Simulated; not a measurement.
# Cu2O4Ag2, B3LYP: a self-consistent calculation at fixed positions

Program: an electronic-structure code (development build), plane waves with its own PAW datasets. The cell is strained, with displaced atoms. It was generated, and needn't be a real material.

## Input

Lengths are in Å, energies in eV and positions fractional. Keys for the starting density, mixing and convergence are left out.

```yaml
crystal:
  lattice:
    - [1.535585, 2.584806, 0.010351]
    - [-1.49472, 2.561213, 0.009995]
    - [0.001454, 0.047911, 12.195155]
  atoms:
    - { symbol: Cu, position: [0.98497, 0.986185, 0.005032] }
    - { symbol: Cu, position: [0.969111, 0.970786, 0.502411] }
    - { symbol: O, position: [0.349283, 0.339018, 0.115519] }
    - { symbol: O, position: [0.606491, 0.727666, 0.578702] }
    - { symbol: O, position: [0.348328, 0.318367, 0.428819] }
    - { symbol: O, position: [0.637322, 0.686323, 0.927211] }
    - { symbol: Ag, position: [0.420689, 0.272329, 0.244946] }
    - { symbol: Ag, position: [0.72998, 0.565231, 0.76939] }
kpoints:
  mp_grid: { grid: [5, 5, 1], shift: [0, 0, 0] }
magnetization:
  spin_polarized: false
scf:
  occupations: { method: methfessel_paxton, width: 0.0569 }
hamiltonian:
  pseudopotentials: { kind: paw }
  xc: b3lyp
basis:
  ecutwfc: 420
```

## Result

The hybrid ran on the mesh above. Its free energy and density were then corrected to a 7×7×2 mesh, by adding the change that a BLYP run showed between the two meshes.

- Free energy: -30737.0243 eV per cell, -3842.1280 eV per atom (its zero depends on the PAW datasets)
- Valence electrons: 100
- k-points at the start of the run: 13
- Spin: not polarised

Electrons near each atom are the smooth valence density's integral over a sphere (radii in Å: Cu 1.40, O 0.95, Ag 1.40). The spheres may overlap, only waves up to 11 Å⁻¹ are summed, and the values aren't ionic charges.

| Atom | Electrons |
|---|---|
| Cu 1 | 18.89 |
| Cu 2 | 19.61 |
| O 3 | 5.99 |
| O 4 | 5.64 |
| O 5 | 5.66 |
| O 6 | 5.71 |
| Ag 7 | 19.09 |
| Ag 8 | 18.16 |

Long-wave Fourier components of the smooth valence density, as the integral over the cell of the density times exp(-iG·r), in electrons:

| h k l | d, Å | Re | Im |
|---|---|---|---|
| 0 0 1 | 12.195 | 2.02 | -1.47 |
| 0 0 2 | 6.097 | 12.4 | -0.07 |
| 0 0 3 | 4.065 | -10.3 | 0.98 |
| 0 0 4 | 3.049 | 44.6 | -3.59 |
| 1 0 0 | 2.629 | 4.98 | 8.79 |
| 0 1 0 | 2.593 | 8.88 | -2.32 |
| 1 1 0 | 2.573 | 11.4 | 7.09 |
| 1 0 1 | 2.572 | -21.8 | 8.90 |
| 1 0 -1 | 2.568 | 22.8 | -7.04 |
| 0 1 1 | 2.538 | -24.3 | -8.01 |
| 0 1 -1 | 2.534 | 20.3 | 7.01 |
| 1 1 1 | 2.521 | 28.7 | -3.31 |
| 1 1 -1 | 2.513 | -26.4 | -4.55 |
| 0 0 5 | 2.439 | 7.16 | 1.21 |

This state isn't known to be the ground state.
